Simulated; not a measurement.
# Mn2Eu4O6, LDA: a self-consistent calculation at fixed positions

Program: an electronic-structure code (development build), plane waves with its own PAW datasets. The cell is a known structure type with other elements put in, at an estimated volume. It was generated, and needn't be a real material.

## Input

Lengths are in Å, energies in eV and positions fractional. Keys for the starting density, mixing and convergence are left out.

```yaml
crystal:
  lattice:
    - [2.95359151, 5.11032051, 0.0]
    - [2.95359151, -5.11032051, 0.0]
    - [1.99665859, 0.0, -5.67834325]
  atoms:
    - { symbol: Mn, position: [0.1663, 0.8337, 0.0] }
    - { symbol: Mn, position: [0.8337, 0.1663, 0.0] }
    - { symbol: Eu, position: [0.5, 0.5, 0.0] }
    - { symbol: Eu, position: [0.0, 0.0, 0.5] }
    - { symbol: Eu, position: [0.656, 0.344, 0.5] }
    - { symbol: Eu, position: [0.344, 0.656, 0.5] }
    - { symbol: O, position: [0.2178, 0.2178, 0.7747] }
    - { symbol: O, position: [0.7822, 0.7822, 0.2253] }
    - { symbol: O, position: [0.5757, 0.9317, 0.7763] }
    - { symbol: O, position: [0.0683, 0.4243, 0.2237] }
    - { symbol: O, position: [0.4243, 0.0683, 0.2237] }
    - { symbol: O, position: [0.9317, 0.5757, 0.7763] }
kpoints:
  mp_grid: { grid: [4, 4, 3], shift: [0.0, 0.0, 0.5] }
magnetization:
  spin_polarized: false
scf:
  occupations: { method: fermi_dirac }
  lower_state_search: "off"
hamiltonian:
  pseudopotentials: { kind: paw }
  xc: lda
basis:
  ecutwfc: 420
```

## Result

- Free energy: -45261.0597 eV per cell, -3771.7550 eV per atom (its zero depends on the PAW datasets)
- Energy extrapolated to zero smearing: -45259.4507 eV per cell
- Valence electrons: 134
- k-points at the start of the run: 17
- Spin: not polarised

Electrons near each atom are the smooth valence density's integral over a sphere (radii in Å: Mn 1.40, Eu 1.40, O 0.95). The spheres may overlap, only waves up to 11 Å⁻¹ are summed, and the values aren't ionic charges.

| Atom | Electrons |
|---|---|
| Mn 1 | 14.14 |
| Mn 2 | 14.14 |
| Eu 3 | 14.88 |
| Eu 4 | 14.89 |
| Eu 5 | 14.89 |
| Eu 6 | 14.89 |
| O 7 | 5.58 |
| O 8 | 5.58 |
| O 9 | 5.55 |
| O 10 | 5.55 |
| O 11 | 5.55 |
| O 12 | 5.55 |

Long-wave Fourier components of the smooth valence density, as its integral over the cell times exp(-iG·r), in electrons:

| h k l | d, Å | Re | Im |
|---|---|---|---|
| 0 0 1 | 5.678 | 3.88 | 0.00 |
| 1 -1 0 | 5.110 | 1.38 | 0.00 |
| 0 1 0 | 4.893 | 0.44 | 0.00 |
| 1 0 0 | 4.893 | 0.44 | 0.00 |
| 0 1 1 | 4.393 | 2.76 | 0.00 |
| 1 0 1 | 4.393 | 2.76 | 0.00 |
| 1 -1 1 | 3.799 | -3.39 | 0.00 |
| 1 -1 -1 | 3.799 | -3.39 | 0.00 |
| 0 1 -1 | 3.266 | 1.13 | 0.00 |
| 1 0 -1 | 3.266 | 1.13 | 0.00 |
| 1 1 1 | 2.913 | 0.09 | 0.00 |
| 1 -2 0 | 2.907 | -0.66 | 0.00 |
| 2 -1 0 | 2.907 | -0.66 | 0.00 |
| 0 1 2 | 2.841 | -1.83 | 0.00 |

This state isn't known to be the ground state.
